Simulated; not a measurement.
# Ru2MnSn, r2SCAN: a self-consistent calculation at fixed positions

Program: an electronic-structure code (development build), plane waves with its own PAW datasets. The cell is a known structure type with other elements put in, then strained and with its atoms displaced. It was generated, and needn't be a real material.

## Input

Lengths are in Å, energies in eV and positions fractional. Keys for the starting density, mixing and convergence are left out.

```yaml
crystal:
  lattice:
    - [-0.021864, 3.112691, 3.109015]
    - [3.11718, -0.015334, 3.102485]
    - [3.115346, 3.104326, -0.0135]
  atoms:
    - { symbol: Ru, position: [0.172183, 0.254399, 0.325431] }
    - { symbol: Ru, position: [0.750667, 0.739945, 0.774302] }
    - { symbol: Mn, position: [0.981078, 0.953208, 0.004518] }
    - { symbol: Sn, position: [0.489332, 0.526167, 0.468433] }
kpoints:
  mp_grid: { grid: [5, 5, 5], shift: [0.0, 0.0, 0.5] }
magnetization:
  spin_polarized: false
scf:
  occupations: { method: fermi_dirac, width: 0.0179 }
  lower_state_search: "off"
hamiltonian:
  pseudopotentials: { kind: paw }
  xc: r2scan
basis:
  ecutwfc: 500
```

## Result

- Free energy: -21721.8927 eV per cell, -5430.4732 eV per atom (its zero depends on the PAW datasets)
- Energy extrapolated to zero smearing: -21721.8889 eV per cell
- Valence electrons: 61
- k-points at the start of the run: 63
- Spin: not polarised

Electrons near each atom are the smooth valence density's integral over a sphere (radii in Å: Ru 1.40, Mn 1.40, Sn 1.40). The spheres may overlap, only waves up to 11 Å⁻¹ are summed, and the values aren't ionic charges.

| Atom | Electrons |
|---|---|
| Ru 1 | 15.33 |
| Ru 2 | 15.29 |
| Mn 3 | 14.68 |
| Sn 4 | 12.69 |

Long-wave Fourier components of the smooth valence density, as the integral over the cell of the density times exp(-iG·r), in electrons:

| h k l | d, Å | Re | Im |
|---|---|---|---|
| 1 0 0 | 3.615 | 7.40 | 2.06 |
| 0 1 0 | 3.605 | 0.71 | 4.85 |
| 0 0 1 | 3.602 | -1.13 | -1.07 |
| 1 1 1 | 3.582 | 0.41 | 3.41 |
| 0 1 1 | 3.127 | -0.05 | 8.90 |
| 1 0 1 | 3.116 | -1.16 | 4.63 |
| 1 1 0 | 3.112 | -0.81 | -1.60 |
| 1 -1 0 | 2.216 | 26.5 | 2.79 |
| 1 0 -1 | 2.213 | 24.5 | 6.94 |
| 0 1 -1 | 2.205 | 25.9 | 4.85 |
| 2 1 1 | 2.200 | 25.5 | 7.35 |
| 1 1 2 | 2.199 | 25.6 | -0.17 |
| 1 2 1 | 2.199 | 25.6 | 4.28 |
| 1 -1 -1 | 1.891 | -1.78 | -3.59 |

This state isn't known to be the ground state. Spin polarisation was switched off, and a magnetic state may lie much lower.
